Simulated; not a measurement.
# Eu2CdH6, PBE: a self-consistent calculation at fixed positions

Program: an electronic-structure code (development build), plane waves with its own PAW datasets. The cell is a known structure type with other elements put in, at an estimated volume. It was generated, and needn't be a real material.

## Input

Lengths are in Å, energies in eV and positions fractional. Keys for the starting density, mixing and convergence are left out.

```yaml
crystal:
  lattice:
    - [5.6630563, 0.0, 0.0]
    - [-2.83152865, 4.90435383, 0.0]
    - [0.0, 0.0, 4.21716903]
  atoms:
    - { symbol: Eu, position: [0.3333, 0.6667, 0.2641] }
    - { symbol: Eu, position: [0.6667, 0.3333, 0.7359] }
    - { symbol: Cd, position: [0.0, 0.0, 0.0] }
    - { symbol: H, position: [0.8221, 0.1779, 0.243] }
    - { symbol: H, position: [0.8221, 0.6442, 0.243] }
    - { symbol: H, position: [0.3558, 0.1779, 0.243] }
    - { symbol: H, position: [0.1779, 0.8221, 0.757] }
    - { symbol: H, position: [0.6442, 0.8221, 0.757] }
    - { symbol: H, position: [0.1779, 0.3558, 0.757] }
kpoints:
  mp_grid: { grid: [4, 4, 4], shift: [0.0, 0.0, 0.5] }
magnetization:
  spin_polarized: true
scf:
  occupations: { method: fermi_dirac }
hamiltonian:
  pseudopotentials: { kind: paw }
  xc: pbe
basis:
  ecutwfc: 420
```

## Result

- Free energy: -25885.1326 eV per cell, -2876.1258 eV per atom (its zero depends on the PAW datasets)
- Energy extrapolated to zero smearing: -25885.1071 eV per cell
- Valence electrons: 60
- k-points at the start of the run: 20
- Spin: collinear
- Total spin moment of the cell: about 13.9 μB

Electrons near each atom are the smooth valence density's integral over a sphere (radii in Å: Eu 1.40, Cd 1.40, H 0.66). The spheres may overlap, only waves up to 11 Å⁻¹ are summed, and the values aren't ionic charges. The spin moments are the program's own, from other spheres that don't overlap.

| Atom | Electrons | Spin moment, μB |
|---|---|---|
| Eu 1 | 14.76 | 6.68 |
| Eu 2 | 14.76 | 6.68 |
| Cd 3 | 18.83 | -0.01 |
| H 4 | 0.62 | -0.02 |
| H 5 | 0.62 | -0.02 |
| H 6 | 0.62 | -0.02 |
| H 7 | 0.62 | -0.02 |
| H 8 | 0.62 | -0.02 |
| H 9 | 0.62 | -0.02 |

Long-wave Fourier components of the smooth valence density, as its integral over the cell times exp(-iG·r), in electrons:

| h k l | d, Å | Re | Im |
|---|---|---|---|
| 0 1 0 | 4.904 | 4.14 | 0.00 |
| 1 0 0 | 4.904 | 4.14 | 0.00 |
| 1 -1 0 | 4.904 | 4.13 | 0.00 |
| 0 0 1 | 4.217 | 14.1 | 0.00 |
| 0 1 1 | 3.198 | 31.0 | 0.00 |
| 0 1 -1 | 3.198 | -1.20 | 0.00 |
| 1 0 1 | 3.198 | -1.20 | 0.00 |
| 1 0 -1 | 3.198 | 31.0 | 0.00 |
| 1 -1 1 | 3.198 | 31.0 | 0.00 |
| 1 -1 -1 | 3.198 | -1.20 | 0.00 |
| 1 1 0 | 2.832 | 30.1 | 0.00 |
| 1 -2 0 | 2.832 | 30.1 | 0.00 |
| 2 -1 0 | 2.832 | 30.1 | 0.00 |
| 0 2 0 | 2.452 | 1.63 | 0.00 |

This state isn't known to be the ground state.
